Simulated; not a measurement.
# Tm2S4Na2, PBE +U: a self-consistent calculation at fixed positions

Program: an electronic-structure code (development build), plane waves with its own PAW datasets. The cell is a known structure type with other elements put in, at an estimated volume. It was generated, and needn't be a real material.

## Input

Lengths are in Å, energies in eV and positions fractional. Keys for the starting density, mixing and convergence are left out.

```yaml
crystal:
  lattice:
    - [0.0, 6.77552111, 0.0]
    - [-1.95592405, 1.12925687, 6.61008166]
    - [1.95592405, 1.12925687, 6.61008166]
  atoms:
    - { symbol: Tm, position: [0.0, 0.0, 0.0], spin: 2.0 }
    - { symbol: Tm, position: [0.5, 0.5, 0.5], spin: -2.0 }
    - { symbol: S, position: [0.37142, 0.88574, 0.88574], spin: 0.0 }
    - { symbol: S, position: [0.87142, 0.38574, 0.38574], spin: 0.0 }
    - { symbol: S, position: [0.12858, 0.61426, 0.61426], spin: 0.0 }
    - { symbol: S, position: [0.62858, 0.11426, 0.11426], spin: 0.0 }
    - { symbol: Na, position: [0.25, 0.25, 0.25], spin: 0.0 }
    - { symbol: Na, position: [0.75, 0.75, 0.75], spin: 0.0 }
kpoints:
  mp_grid: { grid: [3, 5, 5], shift: [0.0, 0.5, 0.5] }
magnetization:
  spin_polarized: true
scf:
  occupations: { method: fermi_dirac, width: 0.0252 }
hamiltonian:
  pseudopotentials: { kind: paw }
  xc: pbe
  hubbard:
    projectors: all-electron-ortho-atomic
    sites: [{ species: Tm, l: f, u_eff: 2.26 }]
basis:
  ecutwfc: 420
```

## Result

- Free energy: -32416.9579 eV per cell, -4052.1197 eV per atom (its zero depends on the PAW datasets)
- Energy extrapolated to zero smearing: -32416.9577 eV per cell
- Valence electrons: 88
- k-points at the start of the run: 38 (the crystal's symmetry wasn't imposed)
- Spin: collinear
- Total spin moment of the cell: about 0.0 μB

Electrons near each atom are the smooth valence density's integral over a sphere (radii in Å: Tm 1.40, S 1.32, Na 1.40). The spheres may overlap, only waves up to 11 Å⁻¹ are summed, and the values aren't ionic charges. The spin moments are the program's own, from other spheres that don't overlap.

| Atom | Electrons | Spin moment, μB |
|---|---|---|
| Tm 1 | 20.75 | 1.81 |
| Tm 2 | 20.75 | -1.81 |
| S 3 | 5.41 | -0.02 |
| S 4 | 5.40 | 0.02 |
| S 5 | 5.40 | 0.02 |
| S 6 | 5.41 | -0.02 |
| Na 7 | 8.24 | 0.00 |
| Na 8 | 8.24 | 0.00 |

Long-wave Fourier components of the smooth valence density, as its integral over the cell times exp(-iG·r), in electrons:

| h k l | d, Å | Re | Im |
|---|---|---|---|
| 0 1 1 | 6.610 | 27.8 | 0.00 |
| 2 0 0 | 3.339 | 18.6 | 0.00 |
| 1 0 1 | 3.339 | 18.6 | 0.00 |
| 1 1 0 | 3.339 | 18.6 | 0.00 |
| 0 2 2 | 3.305 | 34.7 | 0.00 |
| 2 1 1 | 3.206 | 34.1 | 0.00 |
| 1 0 -1 | 3.206 | 34.1 | 0.00 |
| 1 -1 0 | 3.206 | 34.1 | 0.00 |
| 1 1 2 | 2.797 | 52.1 | 0.00 |
| 1 2 1 | 2.797 | 52.1 | 0.00 |
| 2 -1 -1 | 2.797 | 52.1 | 0.00 |
| 2 2 2 | 2.576 | 14.1 | 0.00 |
| 1 -2 -1 | 2.576 | 14.1 | 0.00 |
| 1 -1 -2 | 2.576 | 14.1 | 0.00 |

This state isn't known to be the ground state. An open f shell has many self-consistent states, and a run often ends in a higher one.
